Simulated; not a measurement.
# Mn3Ce3Pd3, a composed functional: a self-consistent calculation at fixed positions

Program: an electronic-structure code (development build), plane waves with its own PAW datasets. The cell is a known structure type with other elements put in, at an estimated volume. It was generated, and needn't be a real material.

## Input

Lengths are in Å, energies in eV and positions fractional. Keys for the starting density, mixing and convergence are left out.

```yaml
crystal:
  lattice:
    - [3.666799, 6.351079, 0.0]
    - [-3.666799, 6.351079, 0.0]
    - [0.0, 0.0, 3.825968]
  atoms:
    - { symbol: Mn, position: [0.2487, 0.7513, 0.5] }
    - { symbol: Mn, position: [0.7513, 0.0, 0.5] }
    - { symbol: Mn, position: [0.0, 0.2487, 0.5] }
    - { symbol: Ce, position: [0.5868, 0.4132, 0.0] }
    - { symbol: Ce, position: [0.4132, 0.0, 0.0] }
    - { symbol: Ce, position: [0.0, 0.5868, 0.0] }
    - { symbol: Pd, position: [0.3333, 0.3334, 0.5] }
    - { symbol: Pd, position: [0.6667, 0.6666, 0.5] }
    - { symbol: Pd, position: [0.0, 0.0, 0.0] }
kpoints:
  mp_grid: { grid: [3, 3, 5], shift: [0.0, 0.0, 0.5] }
magnetization:
  spin_polarized: false
scf:
  occupations: { method: gaussian, width: 0.1165 }
  lower_state_search: "off"
hamiltonian:
  pseudopotentials: { kind: paw }
  xc: { exchange: rpbe, correlation: pbe }
basis:
  ecutwfc: 420
```

## Result

- Free energy: -52407.0719 eV per cell, -5823.0080 eV per atom (its zero depends on the PAW datasets)
- Energy extrapolated to zero smearing: -52406.9941 eV per cell
- Valence electrons: 135
- k-points at the start of the run: 12
- Spin: not polarised

Electrons near each atom are the smooth valence density's integral over a sphere (radii in Å: Mn 1.40, Ce 1.40, Pd 1.40). The spheres may overlap, only waves up to 11 Å⁻¹ are summed, and the values aren't ionic charges.

| Atom | Electrons |
|---|---|
| Mn 1 | 14.28 |
| Mn 2 | 14.28 |
| Mn 3 | 14.28 |
| Ce 4 | 9.42 |
| Ce 5 | 9.42 |
| Ce 6 | 9.42 |
| Pd 7 | 17.46 |
| Pd 8 | 17.46 |
| Pd 9 | 17.41 |

Long-wave Fourier components of the smooth valence density, as its integral over the cell times exp(-iG·r), in electrons:

| h k l | d, Å | Re | Im |
|---|---|---|---|
| 0 1 0 | 6.351 | 7.20 | 0.00 |
| 1 0 0 | 6.351 | 7.22 | 0.00 |
| 1 1 0 | 6.351 | 7.22 | 0.00 |
| 0 0 1 | 3.826 | -29.9 | 0.00 |
| 1 2 0 | 3.667 | 20.9 | 11.2 |
| 1 -1 0 | 3.667 | 20.9 | 11.2 |
| 2 1 0 | 3.667 | 20.9 | -11.2 |
| 0 1 1 | 3.277 | 10.1 | 0.00 |
| 0 1 -1 | 3.277 | 10.1 | 0.00 |
| 1 0 1 | 3.277 | 10.1 | 0.00 |
| 1 0 -1 | 3.277 | 10.1 | 0.00 |
| 1 1 1 | 3.277 | 10.1 | 0.00 |
| 1 1 -1 | 3.277 | 10.1 | 0.00 |
| 0 2 0 | 3.175 | -1.13 | 0.00 |

This state isn't known to be the ground state.
